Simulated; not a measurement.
# SeRb2Cl6, PBE: a self-consistent calculation at fixed positions

Program: an electronic-structure code (development build), plane waves with its own PAW datasets. The cell is strained, with displaced atoms. It was generated, and needn't be a real material.

## Input

Lengths are in Å, energies in eV and positions fractional. Keys for the starting density, mixing and convergence are left out.

```yaml
crystal:
  lattice:
    - [0.198376, 4.912633, 4.879823]
    - [5.106822, -0.052088, 5.130287]
    - [4.896206, 4.952481, 0.158528]
  atoms:
    - { symbol: Se, position: [0.999258, 0.996858, 0.996044] }
    - { symbol: Rb, position: [0.239177, 0.247702, 0.259997] }
    - { symbol: Rb, position: [0.745649, 0.748991, 0.75142] }
    - { symbol: Cl, position: [0.76504, 0.240173, 0.238483] }
    - { symbol: Cl, position: [0.230153, 0.769236, 0.244009] }
    - { symbol: Cl, position: [0.243448, 0.754503, 0.760741] }
    - { symbol: Cl, position: [0.757208, 0.245675, 0.759844] }
    - { symbol: Cl, position: [0.25306, 0.234402, 0.763422] }
    - { symbol: Cl, position: [0.760042, 0.750595, 0.241338] }
kpoints:
  mp_grid: { grid: [4, 3, 3], shift: [0.5, 0.0, 0.0] }
magnetization:
  spin_polarized: false
scf:
  occupations: { method: fermi_dirac }
  lower_state_search: "off"
hamiltonian:
  pseudopotentials: { kind: paw }
  xc: pbe
basis:
  ecutwfc: 420
```

## Result

- Free energy: -18490.6133 eV per cell, -2054.5126 eV per atom (its zero depends on the PAW datasets)
- Energy extrapolated to zero smearing: -18490.6133 eV per cell
- Valence electrons: 76
- k-points at the start of the run: 18
- Spin: not polarised

Electrons near each atom are the smooth valence density's integral over a sphere (radii in Å: Se 1.40, Rb 1.40, Cl 1.28). The spheres may overlap, only waves up to 11 Å⁻¹ are summed, and the values aren't ionic charges.

| Atom | Electrons |
|---|---|
| Se 1 | 14.94 |
| Rb 2 | 7.45 |
| Rb 3 | 7.45 |
| Cl 4 | 6.21 |
| Cl 5 | 6.21 |
| Cl 6 | 6.21 |
| Cl 7 | 6.21 |
| Cl 8 | 6.19 |
| Cl 9 | 6.20 |

Long-wave Fourier components of the smooth valence density, as the integral over the cell of the density times exp(-iG·r), in electrons:

| h k l | d, Å | Re | Im |
|---|---|---|---|
| 0 1 0 | 5.887 | 16.0 | 0.24 |
| 1 1 1 | 5.806 | 15.3 | 0.62 |
| 0 0 1 | 5.559 | 15.6 | 0.32 |
| 1 0 0 | 5.499 | 16.0 | 0.08 |
| 1 0 1 | 4.958 | 11.4 | -0.94 |
| 1 1 0 | 4.912 | 11.3 | -0.68 |
| 0 1 1 | 4.890 | 11.3 | 0.42 |
| 1 2 1 | 3.619 | 13.1 | 0.16 |
| 0 1 -1 | 3.522 | 13.1 | 0.29 |
| 1 -1 0 | 3.484 | 13.0 | -0.90 |
| 1 1 2 | 3.479 | 12.9 | 0.83 |
| 2 1 1 | 3.458 | 12.9 | 1.28 |
| 1 0 -1 | 3.330 | 12.7 | 1.41 |
| 1 2 0 | 3.050 | 10.2 | 0.36 |

This state isn't known to be the ground state.
